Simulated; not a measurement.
# O8Cd2Mo2, r2SCAN with spin-orbit coupling: a self-consistent calculation at fixed positions

Program: an electronic-structure code (development build), plane waves with its own PAW datasets. The cell is strained, with displaced atoms. It was generated, and needn't be a real material.

## Input

Lengths are in Å, energies in eV and positions fractional. Keys for the starting density, mixing and convergence are left out.

```yaml
crystal:
  lattice:
    - [-0.00686, 5.328724, 0.015263]
    - [5.185107, -0.00686, 0.05777]
    - [2.526604, 2.644414, -5.667142]
  atoms:
    - { symbol: O, position: [0.239727, 0.35325, 0.795696] }
    - { symbol: O, position: [0.098217, 0.203967, 0.319009] }
    - { symbol: O, position: [0.961176, 0.838668, 0.801753] }
    - { symbol: O, position: [0.605815, 0.483956, 0.311236] }
    - { symbol: O, position: [0.516977, 0.91096, 0.691612] }
    - { symbol: O, position: [0.641333, 0.045901, 0.187878] }
    - { symbol: O, position: [0.793524, 0.425173, 0.686867] }
    - { symbol: O, position: [0.155903, 0.768412, 0.198796] }
    - { symbol: Cd, position: [0.504169, 0.49634, 0.007192] }
    - { symbol: Cd, position: [0.261183, 0.74959, 0.501689] }
    - { symbol: Mo, position: [0.987819, 0.998163, 0.994169] }
    - { symbol: Mo, position: [0.739543, 0.260289, 0.504753] }
kpoints:
  mp_grid: { grid: [4, 4, 3], shift: [0.5, 0.5, 0.5] }
magnetization:
  noncollinear: true
  spin_orbit: true
scf:
  occupations: { method: fermi_dirac }
hamiltonian:
  pseudopotentials: { kind: paw_fr }
  xc: r2scan
basis:
  ecutwfc: 500
```

## Result

- Free energy: -30992.6206 eV per cell, -2582.7184 eV per atom (its zero depends on the PAW datasets)
- Energy extrapolated to zero smearing: -30992.6206 eV per cell
- Valence electrons: 116
- k-points at the start of the run: 24
- Spin: spinor wavefunctions, with every site's spin moment under 0.01 μB

Electrons near each atom are the smooth valence density's integral over a sphere (radii in Å: O 0.95, Cd 1.40, Mo 1.40). The spheres may overlap, only waves up to 11 Å⁻¹ are summed, and the values aren't ionic charges.

| Atom | Electrons |
|---|---|
| O 1 | 5.63 |
| O 2 | 5.63 |
| O 3 | 5.70 |
| O 4 | 5.75 |
| O 5 | 5.68 |
| O 6 | 5.67 |
| O 7 | 5.70 |
| O 8 | 5.60 |
| Cd 9 | 18.49 |
| Cd 10 | 18.56 |
| Mo 11 | 13.13 |
| Mo 12 | 13.57 |

Long-wave Fourier components of the smooth valence density, as the integral over the cell of the density times exp(-iG·r), in electrons:

| h k l | d, Å | Re | Im |
|---|---|---|---|
| 0 0 1 | 5.702 | -1.41 | 0.43 |
| 1 0 0 | 4.838 | -6.65 | -3.42 |
| 1 0 1 | 4.817 | -3.57 | 7.24 |
| 0 1 0 | 4.759 | -5.61 | 4.77 |
| 0 1 1 | 4.681 | -3.83 | -4.17 |
| 1 -1 0 | 3.721 | -0.28 | -1.81 |
| 1 1 1 | 3.711 | -0.64 | 1.52 |
| 1 1 0 | 3.139 | 42.1 | -0.38 |
| 1 -1 1 | 3.133 | 41.9 | -0.06 |
| 1 0 -1 | 3.103 | -1.06 | 1.90 |
| 1 -1 -1 | 3.099 | 42.0 | 0.03 |
| 0 1 -1 | 3.099 | -0.56 | -2.04 |
| 1 0 2 | 3.086 | -2.87 | 2.33 |
| 1 1 2 | 3.082 | 43.7 | -1.49 |

This state isn't known to be the ground state.
